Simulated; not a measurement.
# Si2Fe2Ho, a composed functional: a self-consistent calculation at fixed positions

Program: an electronic-structure code (development build), plane waves with its own PAW datasets. The cell is a known structure type with other elements put in, at an estimated volume. It was generated, and needn't be a real material.

## Input

Lengths are in Å, energies in eV and positions fractional. Keys for the starting density, mixing and convergence are left out.

```yaml
crystal:
  lattice:
    - [0.0, 3.793889, 0.0]
    - [3.793889, 0.0, 0.0]
    - [1.896945, 1.896945, -5.069097]
  atoms:
    - { symbol: Si, position: [0.375, 0.375, 0.25] }
    - { symbol: Si, position: [0.625, 0.625, 0.75] }
    - { symbol: Fe, position: [0.75, 0.25, 0.5] }
    - { symbol: Fe, position: [0.25, 0.75, 0.5] }
    - { symbol: Ho, position: [0.0, 0.0, 0.0] }
kpoints:
  mp_grid: { grid: [5, 5, 4], shift: [0.0, 0.0, 0.0] }
magnetization:
  spin_polarized: false
scf:
  occupations: { method: fermi_dirac }
hamiltonian:
  pseudopotentials: { kind: paw }
  xc: { exchange: r2scan, correlation: pbe }
basis:
  ecutwfc: 500
```

## Result

- Free energy: -21576.7774 eV per cell, -4315.3555 eV per atom (its zero depends on the PAW datasets)
- Energy extrapolated to zero smearing: -21576.5284 eV per cell
- Valence electrons: 61
- k-points at the start of the run: 51 (the crystal's symmetry wasn't imposed)
- Spin: not polarised

Electrons near each atom are the smooth valence density's integral over a sphere (radii in Å: Si 1.40, Fe 1.40, Ho 1.40). The spheres may overlap, only waves up to 11 Å⁻¹ are summed, and the values aren't ionic charges.

| Atom | Electrons |
|---|---|
| Si 1 | 4.00 |
| Si 2 | 4.00 |
| Fe 3 | 16.25 |
| Fe 4 | 16.25 |
| Ho 5 | 18.96 |

Long-wave Fourier components of the smooth valence density, as its integral over the cell times exp(-iG·r), in electrons:

| h k l | d, Å | Re | Im |
|---|---|---|---|
| 0 0 1 | 5.069 | -10.8 | 0.00 |
| 0 1 1 | 3.553 | 12.7 | 0.00 |
| 1 0 1 | 3.553 | 12.7 | 0.00 |
| 0 1 0 | 3.553 | 12.7 | 0.00 |
| 1 0 0 | 3.553 | 12.7 | 0.00 |
| 1 -1 0 | 2.683 | -7.46 | 0.00 |
| 1 1 1 | 2.683 | -7.46 | 0.00 |
| 0 0 2 | 2.534 | 31.1 | 0.00 |
| 0 1 2 | 2.523 | 12.7 | 0.00 |
| 1 0 2 | 2.523 | 12.7 | 0.00 |
| 0 1 -1 | 2.523 | 12.7 | 0.00 |
| 1 0 -1 | 2.523 | 12.7 | 0.00 |
| 1 1 2 | 2.371 | 30.6 | 0.00 |
| 1 -1 1 | 2.371 | 30.6 | 0.00 |

This state isn't known to be the ground state.
